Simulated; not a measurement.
# Si4Hf4Pt4, a composed functional: a self-consistent calculation at fixed positions

Program: an electronic-structure code (development build), plane waves with its own PAW datasets. The cell is strained, with displaced atoms. It was generated, and needn't be a real material.

## Input

Lengths are in Å, energies in eV and positions fractional. Keys for the starting density, mixing and convergence are left out.

```yaml
crystal:
  lattice:
    - [6.657876, -0.01927, -0.006245]
    - [-0.011426, 3.861247, -0.044318]
    - [-0.007158, -0.085668, 7.342509]
  atoms:
    - { symbol: Si, position: [0.756413, 0.278739, 0.620193] }
    - { symbol: Si, position: [0.727873, 0.726954, 0.134135] }
    - { symbol: Si, position: [0.274344, 0.215669, 0.858768] }
    - { symbol: Si, position: [0.241401, 0.758111, 0.352976] }
    - { symbol: Hf, position: [0.022573, 0.295115, 0.166228] }
    - { symbol: Hf, position: [0.469338, 0.751387, 0.67376] }
    - { symbol: Hf, position: [0.526157, 0.264236, 0.315403] }
    - { symbol: Hf, position: [0.977737, 0.772066, 0.813477] }
    - { symbol: Pt, position: [0.157864, 0.229239, 0.55674] }
    - { symbol: Pt, position: [0.372674, 0.74489, 0.063133] }
    - { symbol: Pt, position: [0.641676, 0.220401, 0.927759] }
    - { symbol: Pt, position: [0.852538, 0.74089, 0.441395] }
kpoints:
  mp_grid: { grid: [3, 5, 3], shift: [0.5, 0.0, 0.5] }
magnetization:
  spin_polarized: false
scf:
  occupations: { method: fermi_dirac }
  lower_state_search: "off"
hamiltonian:
  pseudopotentials: { kind: paw }
  xc: { exchange: slater, correlation: none }
basis:
  ecutwfc: 420
```

## Result

- Free energy: -111521.3518 eV per cell, -9293.4460 eV per atom (its zero depends on the PAW datasets)
- Energy extrapolated to zero smearing: -111521.3149 eV per cell
- Valence electrons: 192
- k-points at the start of the run: 23
- Spin: not polarised

Electrons near each atom are the smooth valence density's integral over a sphere (radii in Å: Si 1.40, Hf 1.40, Pt 1.40). The spheres may overlap, only waves up to 11 Å⁻¹ are summed, and the values aren't ionic charges.

| Atom | Electrons |
|---|---|
| Si 1 | 4.05 |
| Si 2 | 4.06 |
| Si 3 | 4.07 |
| Si 4 | 4.06 |
| Hf 5 | 24.09 |
| Hf 6 | 24.17 |
| Hf 7 | 24.19 |
| Hf 8 | 24.07 |
| Pt 9 | 17.29 |
| Pt 10 | 17.40 |
| Pt 11 | 17.33 |
| Pt 12 | 17.33 |

Long-wave Fourier components of the smooth valence density, as the integral over the cell of the density times exp(-iG·r), in electrons:

| h k l | d, Å | Re | Im |
|---|---|---|---|
| 0 0 1 | 7.341 | -0.20 | 1.07 |
| 1 0 0 | 6.658 | -3.21 | -0.34 |
| 1 0 -1 | 4.937 | 2.82 | -0.41 |
| 1 0 1 | 4.927 | 4.90 | 2.46 |
| 0 1 0 | 3.860 | -1.62 | 1.03 |
| 0 0 2 | 3.671 | -13.0 | -3.58 |
| 0 1 -1 | 3.450 | 43.9 | -13.2 |
| 0 1 1 | 3.385 | -43.6 | 8.42 |
| 1 -1 0 | 3.348 | -1.63 | -0.35 |
| 1 1 0 | 3.331 | -2.04 | 0.42 |
| 2 0 0 | 3.329 | 53.9 | 1.70 |
| 1 0 -2 | 3.217 | 30.2 | 0.07 |
| 1 0 2 | 3.212 | -28.4 | -1.47 |
| 1 -1 1 | 3.068 | -26.5 | 9.95 |

This state isn't known to be the ground state.
